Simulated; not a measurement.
# NZr, a composed functional: a self-consistent calculation at fixed positions

Program: an electronic-structure code (development build), plane waves with its own PAW datasets. The cell is a known structure type with other elements put in, at an estimated volume. It was generated, and needn't be a real material.

## Input

Lengths are in Å, energies in eV and positions fractional. Keys for the starting density, mixing and convergence are left out.

```yaml
crystal:
  lattice:
    - [0.0, 2.220359, 2.220359]
    - [2.220359, 0.0, 2.220359]
    - [2.220359, 2.220359, 0.0]
  atoms:
    - { symbol: "N", position: [0.5, 0.5, 0.5] }
    - { symbol: Zr, position: [0.0, 0.0, 0.0] }
kpoints:
  mp_grid: { grid: [7, 7, 7], shift: [0.0, 0.0, 0.0] }
magnetization:
  spin_polarized: false
scf:
  occupations: { method: fermi_dirac }
  lower_state_search: "off"
hamiltonian:
  pseudopotentials: { kind: paw }
  xc:
    exchange: { pbe: { weight: 1.0, kappa: 1.078, mu: 0.2288 } }
    correlation: lyp
basis:
  ecutwfc: 420
```

## Result

- Free energy: -4580.5031 eV per cell, -2290.2516 eV per atom (its zero depends on the PAW datasets)
- Energy extrapolated to zero smearing: -4580.4913 eV per cell
- Valence electrons: 17
- k-points at the start of the run: 20
- Spin: not polarised

Electrons near each atom are the smooth valence density's integral over a sphere (radii in Å: N 1.02, Zr 1.40). The spheres may overlap, only waves up to 11 Å⁻¹ are summed, and the values aren't ionic charges.

| Atom | Electrons |
|---|---|
| N 1 | 5.15 |
| Zr 2 | 10.63 |

Long-wave Fourier components of the smooth valence density, as its integral over the cell times exp(-iG·r), in electrons:

| h k l | d, Å | Re | Im |
|---|---|---|---|
| 0 0 1 | 2.564 | 1.86 | 0.00 |
| 0 1 0 | 2.564 | 1.86 | 0.00 |
| 1 0 0 | 2.564 | 1.86 | 0.00 |
| 1 1 1 | 2.564 | 1.86 | 0.00 |
| 0 1 1 | 2.220 | 6.43 | 0.00 |
| 1 0 1 | 2.220 | 6.43 | 0.00 |
| 1 1 0 | 2.220 | 6.43 | 0.00 |
| 1 2 1 | 1.570 | 2.88 | 0.00 |
| 2 1 1 | 1.570 | 2.88 | 0.00 |
| 0 1 -1 | 1.570 | 2.88 | 0.00 |
| 1 0 -1 | 1.570 | 2.88 | 0.00 |
| 1 1 2 | 1.570 | 2.88 | 0.00 |
| 1 -1 0 | 1.570 | 2.88 | 0.00 |
| 0 1 2 | 1.339 | 0.13 | 0.00 |

This state isn't known to be the ground state.
